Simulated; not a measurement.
# Cs2AgAuCl6, r2SCAN: a self-consistent calculation at fixed positions

Program: an electronic-structure code (development build), plane waves with its own PAW datasets. The cell is strained, with displaced atoms. It was generated, and needn't be a real material.

## Input

Lengths are in Å, energies in eV and positions fractional. Keys for the starting density, mixing and convergence are left out.

```yaml
crystal:
  lattice:
    - [0.03278, 5.163724, 5.205261]
    - [5.207292, 0.06779, 5.170251]
    - [5.229718, 5.151141, 0.045364]
  atoms:
    - { symbol: Cs, position: [0.247616, 0.274886, 0.248295] }
    - { symbol: Cs, position: [0.762338, 0.746443, 0.755815] }
    - { symbol: Ag, position: [0.504334, 0.510831, 0.500703] }
    - { symbol: Au, position: [0.982156, 0.992129, 0.003959] }
    - { symbol: Cl, position: [0.76042, 0.234318, 0.240325] }
    - { symbol: Cl, position: [0.23977, 0.754204, 0.244928] }
    - { symbol: Cl, position: [0.241829, 0.750354, 0.760423] }
    - { symbol: Cl, position: [0.763875, 0.23759, 0.757146] }
    - { symbol: Cl, position: [0.239758, 0.235112, 0.790018] }
    - { symbol: Cl, position: [0.783533, 0.745841, 0.249075] }
kpoints:
  mp_grid: { grid: [3, 3, 3], shift: [0.0, 0.0, 0.5] }
magnetization:
  spin_polarized: false
scf:
  occupations: { method: fermi_dirac, width: 0.0451 }
  lower_state_search: "off"
hamiltonian:
  pseudopotentials: { kind: paw }
  xc: r2scan
basis:
  ecutwfc: 500
```

## Result

- Free energy: -38652.7308 eV per cell, -3865.2731 eV per atom (its zero depends on the PAW datasets)
- Energy extrapolated to zero smearing: -38652.7222 eV per cell
- Valence electrons: 98
- k-points at the start of the run: 14
- Spin: not polarised

Electrons near each atom are the smooth valence density's integral over a sphere (radii in Å: Cs 1.40, Ag 1.40, Au 1.40, Cl 1.28). The spheres may overlap, only waves up to 11 Å⁻¹ are summed, and the values aren't ionic charges.

| Atom | Electrons |
|---|---|
| Cs 1 | 6.69 |
| Cs 2 | 6.68 |
| Ag 3 | 17.83 |
| Au 4 | 17.83 |
| Cl 5 | 6.21 |
| Cl 6 | 6.20 |
| Cl 7 | 6.22 |
| Cl 8 | 6.25 |
| Cl 9 | 6.18 |
| Cl 10 | 6.29 |

Long-wave Fourier components of the smooth valence density, as the integral over the cell of the density times exp(-iG·r), in electrons:

| h k l | d, Å | Re | Im |
|---|---|---|---|
| 1 1 1 | 6.018 | 1.71 | 3.77 |
| 1 0 0 | 5.968 | 3.35 | 2.07 |
| 0 0 1 | 5.948 | 2.65 | -0.52 |
| 0 1 0 | 5.913 | 0.10 | 2.06 |
| 0 1 1 | 5.202 | 31.3 | -0.84 |
| 1 1 0 | 5.165 | 31.2 | 2.93 |
| 1 0 1 | 5.123 | 31.0 | -0.69 |
| 1 1 2 | 3.670 | 26.6 | -3.60 |
| 1 2 1 | 3.668 | 26.5 | -1.15 |
| 2 1 1 | 3.666 | 26.8 | 2.47 |
| 1 0 -1 | 3.662 | 27.2 | 0.94 |
| 1 -1 0 | 3.631 | 26.7 | 1.38 |
| 0 1 -1 | 3.609 | 26.9 | -1.77 |
| 1 2 2 | 3.146 | -2.72 | 4.27 |

This state isn't known to be the ground state.
